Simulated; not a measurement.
# Ga2Th, r2SCAN: a self-consistent calculation at fixed positions

Program: an electronic-structure code (development build), plane waves with its own PAW datasets. The cell is a known structure type with other elements put in, at an estimated volume. It was generated, and needn't be a real material.

## Input

Lengths are in Å, energies in eV and positions fractional. Keys for the starting density, mixing and convergence are left out.

```yaml
crystal:
  lattice:
    - [4.35485, 0.0, 0.0]
    - [-2.177425, 3.771415, 0.0]
    - [0.0, 0.0, 4.22363]
  atoms:
    - { symbol: Ga, position: [0.3333, 0.6667, 0.5] }
    - { symbol: Ga, position: [0.6666, 0.3333, 0.5] }
    - { symbol: Th, position: [0.0, 0.0, 0.0] }
kpoints:
  mp_grid: { grid: [5, 5, 4], shift: [0.0, 0.0, 0.0] }
magnetization:
  spin_polarized: false
scf:
  occupations: { method: fermi_dirac }
  lower_state_search: "off"
hamiltonian:
  pseudopotentials: { kind: paw }
  xc: r2scan
basis:
  ecutwfc: 500
```

## Result

- Free energy: -20827.2324 eV per cell, -6942.4108 eV per atom (its zero depends on the PAW datasets)
- Energy extrapolated to zero smearing: -20827.2157 eV per cell
- Valence electrons: 38
- k-points at the start of the run: 27
- Spin: not polarised

Electrons near each atom are the smooth valence density's integral over a sphere (radii in Å: Ga 1.40, Th 1.40). The spheres may overlap, only waves up to 11 Å⁻¹ are summed, and the values aren't ionic charges.

| Atom | Electrons |
|---|---|
| Ga 1 | 12.29 |
| Ga 2 | 12.29 |
| Th 3 | 8.41 |

Long-wave Fourier components of the smooth valence density, as its integral over the cell times exp(-iG·r), in electrons:

| h k l | d, Å | Re | Im |
|---|---|---|---|
| 0 0 1 | 4.224 | -14.8 | 0.00 |
| 0 1 0 | 3.771 | -4.71 | 0.00 |
| 1 0 0 | 3.771 | -4.71 | 0.00 |
| 1 -1 0 | 3.771 | -4.71 | 0.00 |
| 0 1 1 | 2.813 | 11.9 | 0.00 |
| 0 1 -1 | 2.813 | 11.9 | 0.00 |
| 1 0 1 | 2.813 | 12.0 | 0.00 |
| 1 0 -1 | 2.813 | 12.0 | 0.00 |
| 1 -1 1 | 2.813 | 12.0 | 0.00 |
| 1 -1 -1 | 2.813 | 12.0 | 0.00 |
| 1 1 0 | 2.177 | 16.3 | 0.00 |
| 1 -2 0 | 2.177 | 16.3 | 0.00 |
| 2 -1 0 | 2.177 | 16.3 | 0.01 |
| 0 0 2 | 2.112 | 15.7 | 0.00 |

This state isn't known to be the ground state.
